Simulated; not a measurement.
# Zn2Br2, r2SCAN: a self-consistent calculation at fixed positions

Program: an electronic-structure code (development build), plane waves with its own PAW datasets. The cell is a known structure type with other elements put in, then strained and with its atoms displaced. It was generated, and needn't be a real material.

## Input

Lengths are in Å, energies in eV and positions fractional. Keys for the starting density, mixing and convergence are left out.

```yaml
crystal:
  lattice:
    - [4.067599, -0.014257, -0.039798]
    - [2.053953, -5.788899, 0.036495]
    - [0.045633, 0.045744, -4.342632]
  atoms:
    - { symbol: Zn, position: [0.384962, 0.232505, 0.754944] }
    - { symbol: Zn, position: [0.599487, 0.776466, 0.256379] }
    - { symbol: Br, position: [0.134721, 0.728586, 0.762448] }
    - { symbol: Br, position: [0.886497, 0.273349, 0.246315] }
kpoints:
  mp_grid: { grid: [5, 3, 4], shift: [0.0, 0.5, 0.5] }
magnetization:
  spin_polarized: false
scf:
  occupations: { method: fermi_dirac }
  lower_state_search: "off"
hamiltonian:
  pseudopotentials: { kind: paw }
  xc: r2scan
basis:
  ecutwfc: 500
```

## Result

- Free energy: -12237.5005 eV per cell, -3059.3751 eV per atom (its zero depends on the PAW datasets)
- Energy extrapolated to zero smearing: -12237.4617 eV per cell
- Valence electrons: 38
- k-points at the start of the run: 30
- Spin: not polarised

Electrons near each atom are the smooth valence density's integral over a sphere (radii in Å: Zn 1.40, Br 1.40). The spheres may overlap, only waves up to 11 Å⁻¹ are summed, and the values aren't ionic charges.

| Atom | Electrons |
|---|---|
| Zn 1 | 10.78 |
| Zn 2 | 10.77 |
| Br 3 | 6.02 |
| Br 4 | 6.02 |

Long-wave Fourier components of the smooth valence density, as its integral over the cell times exp(-iG·r), in electrons:

| h k l | d, Å | Re | Im |
|---|---|---|---|
| 0 1 0 | 5.781 | 1.41 | -0.07 |
| 0 0 1 | 4.341 | 0.36 | -0.01 |
| 1 1 0 | 3.845 | -8.80 | -0.63 |
| 1 0 0 | 3.828 | -8.89 | -1.09 |
| 0 1 -1 | 3.506 | -10.7 | 0.02 |
| 0 1 1 | 3.438 | 10.6 | -0.89 |
| 1 0 1 | 2.909 | 14.3 | -0.24 |
| 1 1 1 | 2.897 | -15.4 | 0.58 |
| 0 2 0 | 2.890 | -20.8 | 0.95 |
| 1 1 -1 | 2.861 | 15.6 | 0.43 |
| 1 0 -1 | 2.835 | -13.4 | -0.71 |
| 1 2 0 | 2.808 | 5.05 | 0.28 |
| 1 -1 0 | 2.787 | 4.30 | 0.88 |
| 0 2 -1 | 2.429 | -5.14 | 0.07 |

This state isn't known to be the ground state.
